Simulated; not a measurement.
# Ge2BLi3Os, r2SCAN: a self-consistent calculation at fixed positions

Program: an electronic-structure code (development build), plane waves with its own PAW datasets. The cell is a crystal's, with a point defect. It was generated, and needn't be a real material.

## Input

Lengths are in Å, energies in eV and positions fractional. Keys for the starting density, mixing and convergence are left out.

```yaml
crystal:
  lattice:
    - [4.465763, 0.005262, -0.014542]
    - [-2.228324, 3.845745, 0.004705]
    - [-2.251272, 1.276105, 6.104846]
  atoms:
    - { symbol: Ge, position: [0.402255, 0.569759, 0.246399] }
    - { symbol: Ge, position: [0.287177, 0.720768, 0.81982] }
    - { symbol: B, position: [0.121061, 0.879884, 0.372599] }
    - { symbol: Li, position: [0.768225, 0.173296, 0.485099] }
    - { symbol: Li, position: [0.658107, 0.263919, 0.116901] }
    - { symbol: Os, position: [0.992589, 0.008062, 0.029022] }
    - { symbol: Li, position: [0.55618, 0.521427, 0.612416] }
kpoints:
  mp_grid: { grid: [5, 5, 3], shift: [0.5, 0.5, 0.5] }
magnetization:
  spin_polarized: false
scf:
  occupations: { method: fermi_dirac }
  lower_state_search: "off"
hamiltonian:
  pseudopotentials: { kind: paw }
  xc: r2scan
basis:
  ecutwfc: 500
```

## Result

- Free energy: -20772.8495 eV per cell, -2967.5499 eV per atom (its zero depends on the PAW datasets)
- Energy extrapolated to zero smearing: -20772.8099 eV per cell
- Valence electrons: 56
- k-points at the start of the run: 38
- Spin: not polarised

Electrons near each atom are the smooth valence density's integral over a sphere (radii in Å: Ge 1.40, B 1.15, Li 1.40, Os 1.40). The spheres may overlap, only waves up to 11 Å⁻¹ are summed, and the values aren't ionic charges.

| Atom | Electrons |
|---|---|
| Ge 1 | 12.98 |
| Ge 2 | 12.81 |
| B 3 | 2.51 |
| Li 4 | 2.66 |
| Li 5 | 3.10 |
| Os 6 | 14.79 |
| Li 7 | 2.86 |

Long-wave Fourier components of the smooth valence density, as its integral over the cell times exp(-iG·r), in electrons:

| h k l | d, Å | Re | Im |
|---|---|---|---|
| 0 0 1 | 6.098 | 15.0 | -5.75 |
| 1 -1 -1 | 3.779 | 1.73 | 16.5 |
| 1 0 0 | 3.778 | -1.89 | -13.0 |
| 0 1 0 | 3.767 | -0.71 | 12.3 |
| 1 0 -1 | 3.570 | 5.49 | -7.51 |
| 1 -1 0 | 3.549 | 4.99 | 12.2 |
| 0 1 1 | 3.546 | 3.19 | 6.86 |
| 0 0 2 | 3.049 | -5.01 | 1.70 |
| 1 -1 -2 | 2.957 | 10.6 | 1.47 |
| 0 1 -1 | 2.947 | 13.1 | -0.66 |
| 1 0 1 | 2.944 | 10.6 | -1.01 |
| 1 0 -2 | 2.666 | 6.70 | 14.0 |
| 0 1 2 | 2.650 | 8.18 | -12.6 |
| 1 -1 1 | 2.648 | 6.84 | -9.56 |

This state isn't known to be the ground state.
